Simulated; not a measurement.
# Cs2Cl6Re, a composed functional: a self-consistent calculation at fixed positions

Program: an electronic-structure code (development build), plane waves with its own PAW datasets. The cell is strained, with displaced atoms. It was generated, and needn't be a real material.

## Input

Lengths are in Å, energies in eV and positions fractional. Keys for the starting density, mixing and convergence are left out.

```yaml
crystal:
  lattice:
    - [0.010407, 5.018755, 4.996122]
    - [5.039762, -0.002521, 5.009049]
    - [5.002317, 4.994237, 0.034925]
  atoms:
    - { symbol: Cs, position: [0.242646, 0.263842, 0.235826] }
    - { symbol: Cs, position: [0.740644, 0.752524, 0.77184] }
    - { symbol: Cl, position: [0.811938, 0.192708, 0.267506] }
    - { symbol: Cl, position: [0.206389, 0.812041, 0.23058] }
    - { symbol: Cl, position: [0.243289, 0.756562, 0.749213] }
    - { symbol: Cl, position: [0.785911, 0.204788, 0.761887] }
    - { symbol: Cl, position: [0.236063, 0.256409, 0.735405] }
    - { symbol: Cl, position: [0.759707, 0.783851, 0.236366] }
    - { symbol: Re, position: [0.026438, 0.006622, 0.980891] }
kpoints:
  mp_grid: { grid: [3, 3, 3], shift: [0.0, 0.0, 0.0] }
magnetization:
  spin_polarized: false
scf:
  occupations: { method: fermi_dirac, width: 0.1462 }
  lower_state_search: "off"
hamiltonian:
  pseudopotentials: { kind: paw }
  xc: { exchange: { rpbe: 0.7, b88: 0.3 }, correlation: lda }
basis:
  ecutwfc: 420
```

## Result

- Free energy: -29090.0233 eV per cell, -3232.2248 eV per atom (its zero depends on the PAW datasets)
- Energy extrapolated to zero smearing: -29089.7434 eV per cell
- Valence electrons: 75
- k-points at the start of the run: 14
- Spin: not polarised

Electrons near each atom are the smooth valence density's integral over a sphere (radii in Å: Cs 1.40, Cl 1.28, Re 1.40). The spheres may overlap, only waves up to 11 Å⁻¹ are summed, and the values aren't ionic charges.

| Atom | Electrons |
|---|---|
| Cs 1 | 6.74 |
| Cs 2 | 6.74 |
| Cl 3 | 6.33 |
| Cl 4 | 6.45 |
| Cl 5 | 6.29 |
| Cl 6 | 6.35 |
| Cl 7 | 6.33 |
| Cl 8 | 6.29 |
| Re 9 | 13.79 |

Long-wave Fourier components of the smooth valence density, as the integral over the cell of the density times exp(-iG·r), in electrons:

| h k l | d, Å | Re | Im |
|---|---|---|---|
| 0 1 0 | 5.797 | 19.1 | -0.44 |
| 1 1 1 | 5.793 | 12.6 | -0.96 |
| 1 0 0 | 5.777 | 18.3 | -2.30 |
| 0 0 1 | 5.739 | 14.1 | 1.46 |
| 0 1 1 | 5.016 | 10.8 | -0.08 |
| 1 0 1 | 5.008 | 11.1 | -2.63 |
| 1 1 0 | 4.985 | 11.0 | -1.68 |
| 1 -1 0 | 3.553 | 11.3 | 2.90 |
| 1 2 1 | 3.553 | 8.69 | -1.83 |
| 2 1 1 | 3.541 | 8.43 | -4.19 |
| 1 1 2 | 3.534 | 8.64 | 1.33 |
| 0 1 -1 | 3.525 | 9.17 | 2.43 |
| 1 0 -1 | 3.519 | 8.34 | -0.42 |
| 0 2 1 | 3.034 | 10.7 | -0.84 |

This state isn't known to be the ground state.
